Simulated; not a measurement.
# GeAu4, a composed functional: a self-consistent calculation at fixed positions

Program: an electronic-structure code (development build), plane waves with its own PAW datasets. The cell is a known structure type with other elements put in, at an estimated volume. It was generated, and needn't be a real material.

## Input

Lengths are in Å, energies in eV and positions fractional. Keys for the starting density, mixing and convergence are left out.

```yaml
crystal:
  lattice:
    - [4.669281, 0.0, 0.0]
    - [0.0, 4.669281, 0.0]
    - [0.0, 0.0, 4.669281]
  atoms:
    - { symbol: Ge, position: [0.0, 0.0, 0.0] }
    - { symbol: Au, position: [0.25, 0.25, 0.25] }
    - { symbol: Au, position: [0.75, 0.75, 0.25] }
    - { symbol: Au, position: [0.25, 0.75, 0.75] }
    - { symbol: Au, position: [0.75, 0.25, 0.75] }
kpoints:
  mp_grid: { grid: [4, 4, 4], shift: [0.0, 0.0, 0.0] }
magnetization:
  spin_polarized: false
scf:
  occupations: { method: cold, width: 0.212 }
  lower_state_search: "off"
hamiltonian:
  pseudopotentials: { kind: paw }
  xc: { exchange: r2scan, correlation: pbesol }
basis:
  ecutwfc: 500
```

## Result

- Free energy: -57010.3219 eV per cell, -11402.0644 eV per atom (its zero depends on the PAW datasets)
- Energy extrapolated to zero smearing: -57010.3220 eV per cell
- Valence electrons: 90
- k-points at the start of the run: 10
- Spin: not polarised

Electrons near each atom are the smooth valence density's integral over a sphere (radii in Å: Ge 1.40, Au 1.40). The spheres may overlap, only waves up to 11 Å⁻¹ are summed, and the values aren't ionic charges.

| Atom | Electrons |
|---|---|
| Ge 1 | 16.19 |
| Au 2 | 18.11 |
| Au 3 | 18.11 |
| Au 4 | 18.11 |
| Au 5 | 18.11 |

Long-wave Fourier components of the smooth valence density, as its integral over the cell times exp(-iG·r), in electrons:

| h k l | d, Å | Re | Im |
|---|---|---|---|
| 0 0 1 | 4.669 | 11.8 | 0.00 |
| 0 1 0 | 4.669 | 11.8 | 0.00 |
| 1 0 0 | 4.669 | 11.8 | 0.00 |
| 0 1 1 | 3.302 | 10.1 | 0.00 |
| 0 1 -1 | 3.302 | 10.1 | 0.00 |
| 1 0 1 | 3.302 | 10.1 | 0.00 |
| 1 0 -1 | 3.302 | 10.1 | 0.00 |
| 1 1 0 | 3.302 | 10.1 | 0.00 |
| 1 -1 0 | 3.302 | 10.1 | 0.00 |
| 1 1 1 | 2.696 | 9.09 | 42.4 |
| 1 1 -1 | 2.696 | 9.09 | -42.4 |
| 1 -1 1 | 2.696 | 9.09 | -42.4 |
| 1 -1 -1 | 2.696 | 9.09 | 42.4 |
| 0 0 2 | 2.335 | -27.5 | 0.00 |

This state isn't known to be the ground state.
